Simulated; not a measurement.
# La, a composed functional: a self-consistent calculation at fixed positions

Program: an electronic-structure code (development build), plane waves with its own PAW datasets. The cell matches entry 9008472 of the Crystallography Open Database, at 1.019 times its volume per atom.

## Input

Lengths are in Å, energies in eV and positions fractional. Keys for the starting density, mixing and convergence are left out.

```yaml
crystal:
  lattice:
    - [0.0, 2.66483139, 2.66483139]
    - [2.66483139, 0.0, 2.66483139]
    - [2.66483139, 2.66483139, 0.0]
  atoms:
    - { symbol: La, position: [0.0, 0.0, 0.0] }
kpoints:
  mp_grid: { grid: [6, 6, 6], shift: [0.0, 0.0, 0.0] }
magnetization:
  spin_polarized: false
scf:
  occupations: { method: gaussian, width: 0.0478 }
  lower_state_search: "off"
hamiltonian:
  pseudopotentials: { kind: paw }
  xc: { exchange: r2scan, correlation: pbesol }
basis:
  ecutwfc: 500
```

## Result

- Free energy: -6274.7465 eV per cell, -6274.7465 eV per atom (its zero depends on the PAW datasets)
- Energy extrapolated to zero smearing: -6274.7451 eV per cell
- Valence electrons: 11
- k-points at the start of the run: 16
- Spin: not polarised

Electrons near each atom are the smooth valence density's integral over a sphere (radii in Å: La 1.40). The spheres may overlap, only waves up to 11 Å⁻¹ are summed, and the values aren't ionic charges.

| Atom | Electrons |
|---|---|
| La 1 | 8.25 |

Long-wave Fourier components of the smooth valence density, as its integral over the cell times exp(-iG·r), in electrons:

| h k l | d, Å | Re | Im |
|---|---|---|---|
| 0 0 1 | 3.077 | 4.08 | 0.00 |
| 0 1 0 | 3.077 | 4.08 | 0.00 |
| 1 0 0 | 3.077 | 4.08 | 0.00 |
| 1 1 1 | 3.077 | 4.08 | 0.00 |
| 0 1 1 | 2.665 | 3.14 | 0.00 |
| 1 0 1 | 2.665 | 3.14 | 0.00 |
| 1 1 0 | 2.665 | 3.14 | 0.00 |
| 0 1 -1 | 1.884 | 1.11 | 0.00 |
| 1 0 -1 | 1.884 | 1.11 | 0.00 |
| 1 1 2 | 1.884 | 1.11 | 0.00 |
| 1 2 1 | 1.884 | 1.11 | 0.00 |
| 1 -1 0 | 1.884 | 1.11 | 0.00 |
| 2 1 1 | 1.884 | 1.11 | 0.00 |
| 0 1 2 | 1.607 | 0.30 | 0.00 |

This state isn't known to be the ground state.
